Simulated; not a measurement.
# Li2SnAg, PBE: a self-consistent calculation at fixed positions

Program: an electronic-structure code (development build), plane waves with its own PAW datasets. The cell is a known structure type with other elements put in, then strained and with its atoms displaced. It was generated, and needn't be a real material.

## Input

Lengths are in Å, energies in eV and positions fractional. Keys for the starting density, mixing and convergence are left out.

```yaml
crystal:
  lattice:
    - [-0.007839, 3.142897, 3.12438]
    - [3.133467, -0.022463, 3.139004]
    - [3.129172, 3.153226, -0.018168]
  atoms:
    - { symbol: Li, position: [0.496502, 0.482259, 0.522067] }
    - { symbol: Sn, position: [0.021829, 0.960642, 0.995139] }
    - { symbol: Ag, position: [0.739439, 0.743916, 0.734109] }
    - { symbol: Li, position: [0.266143, 0.25571, 0.264134] }
kpoints:
  mp_grid: { grid: [5, 5, 5], shift: [0.0, 0.0, 0.0] }
magnetization:
  spin_polarized: false
scf:
  occupations: { method: fermi_dirac }
  lower_state_search: "off"
hamiltonian:
  pseudopotentials: { kind: paw }
  xc: pbe
basis:
  ecutwfc: 420
```

## Result

- Free energy: -14025.3048 eV per cell, -3506.3262 eV per atom (its zero depends on the PAW datasets)
- Energy extrapolated to zero smearing: -14025.2891 eV per cell
- Valence electrons: 39
- k-points at the start of the run: 63
- Spin: not polarised

Electrons near each atom are the smooth valence density's integral over a sphere (radii in Å: Li 1.40, Sn 1.40, Ag 1.40). The spheres may overlap, only waves up to 11 Å⁻¹ are summed, and the values aren't ionic charges.

| Atom | Electrons |
|---|---|
| Li 1 | 2.87 |
| Sn 2 | 12.47 |
| Ag 3 | 18.29 |
| Li 4 | 2.95 |

Long-wave Fourier components of the smooth valence density, as the integral over the cell of the density times exp(-iG·r), in electrons:

| h k l | d, Å | Re | Im |
|---|---|---|---|
| 0 1 0 | 3.647 | 6.51 | 14.3 |
| 0 0 1 | 3.641 | 5.80 | 12.7 |
| 1 0 0 | 3.625 | 6.13 | 10.8 |
| 1 1 1 | 3.613 | 10.6 | -10.5 |
| 1 0 1 | 3.159 | -4.39 | -2.94 |
| 1 1 0 | 3.141 | -4.52 | 0.10 |
| 0 1 1 | 3.135 | -4.72 | 0.73 |
| 0 1 -1 | 2.239 | 18.5 | 1.17 |
| 1 -1 0 | 2.230 | 18.1 | -2.20 |
| 1 1 2 | 2.221 | 17.9 | 3.14 |
| 1 0 -1 | 2.220 | 18.4 | -1.07 |
| 1 2 1 | 2.218 | 17.7 | 4.27 |
| 2 1 1 | 2.216 | 18.1 | 2.07 |
| 1 -1 1 | 1.910 | 1.92 | 4.91 |

This state isn't known to be the ground state.
